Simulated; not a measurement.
# Fe2Cl2O2, r2SCAN: a self-consistent calculation at fixed positions

Program: an electronic-structure code (development build), plane waves with its own PAW datasets. The cell matches entry 1010645 of the Crystallography Open Database, at 1.006 times its volume per atom.

## Input

Lengths are in Å, energies in eV and positions fractional. Keys for the starting density, mixing and convergence are left out.

```yaml
crystal:
  lattice:
    - [3.75757382, 0.0, 0.0]
    - [0.0, 7.66545058, 0.0]
    - [0.0, 0.0, 3.30666496]
  atoms:
    - { symbol: Fe, position: [0.0, 0.097, 0.5] }
    - { symbol: Fe, position: [0.5, 0.903, 0.0] }
    - { symbol: Cl, position: [0.0, 0.305, 0.0] }
    - { symbol: Cl, position: [0.5, 0.695, 0.5] }
    - { symbol: O, position: [0.0, 0.917, 0.0] }
    - { symbol: O, position: [0.5, 0.083, 0.5] }
kpoints:
  mp_grid: { grid: [5, 3, 5], shift: [0.0, 0.5, 0.5] }
magnetization:
  spin_polarized: true
scf:
  occupations: { method: fermi_dirac, width: 0.0157 }
hamiltonian:
  pseudopotentials: { kind: paw }
  xc: r2scan
basis:
  ecutwfc: 500
```

## Result

- Free energy: -12278.1083 eV per cell, -2046.3514 eV per atom (its zero depends on the PAW datasets)
- Energy extrapolated to zero smearing: -12278.1069 eV per cell
- Valence electrons: 58
- k-points at the start of the run: 18
- Spin: collinear
- Total spin moment of the cell: about 9.8 μB

Electrons near each atom are the smooth valence density's integral over a sphere (radii in Å: Fe 1.40, Cl 1.28, O 0.95). The spheres may overlap, only waves up to 11 Å⁻¹ are summed, and the values aren't ionic charges. The spin moments are the program's own, from other spheres that don't overlap.

| Atom | Electrons | Spin moment, μB |
|---|---|---|
| Fe 1 | 15.97 | 3.72 |
| Fe 2 | 15.97 | 3.72 |
| Cl 3 | 6.30 | 0.25 |
| Cl 4 | 6.30 | 0.25 |
| O 5 | 5.79 | 0.46 |
| O 6 | 5.79 | 0.46 |

Long-wave Fourier components of the smooth valence density, as its integral over the cell times exp(-iG·r), in electrons:

| h k l | d, Å | Re | Im |
|---|---|---|---|
| 0 1 0 | 7.665 | 30.1 | 0.00 |
| 0 2 0 | 3.833 | 6.55 | 0.00 |
| 1 1 0 | 3.374 | 0.00 | -16.4 |
| 1 -1 0 | 3.374 | 0.00 | 16.4 |
| 0 1 1 | 3.036 | 0.00 | 10.6 |
| 0 1 -1 | 3.036 | 0.00 | 10.6 |
| 1 2 0 | 2.683 | 0.00 | -8.93 |
| 1 -2 0 | 2.683 | 0.00 | 8.93 |
| 0 3 0 | 2.555 | -0.61 | 0.00 |
| 0 2 1 | 2.504 | 0.00 | 28.8 |
| 0 2 -1 | 2.504 | 0.00 | 28.8 |
| 1 0 1 | 2.482 | -7.04 | 0.00 |
| 1 0 -1 | 2.482 | -7.04 | 0.00 |
| 1 1 1 | 2.362 | -10.8 | 0.00 |

This state isn't known to be the ground state.
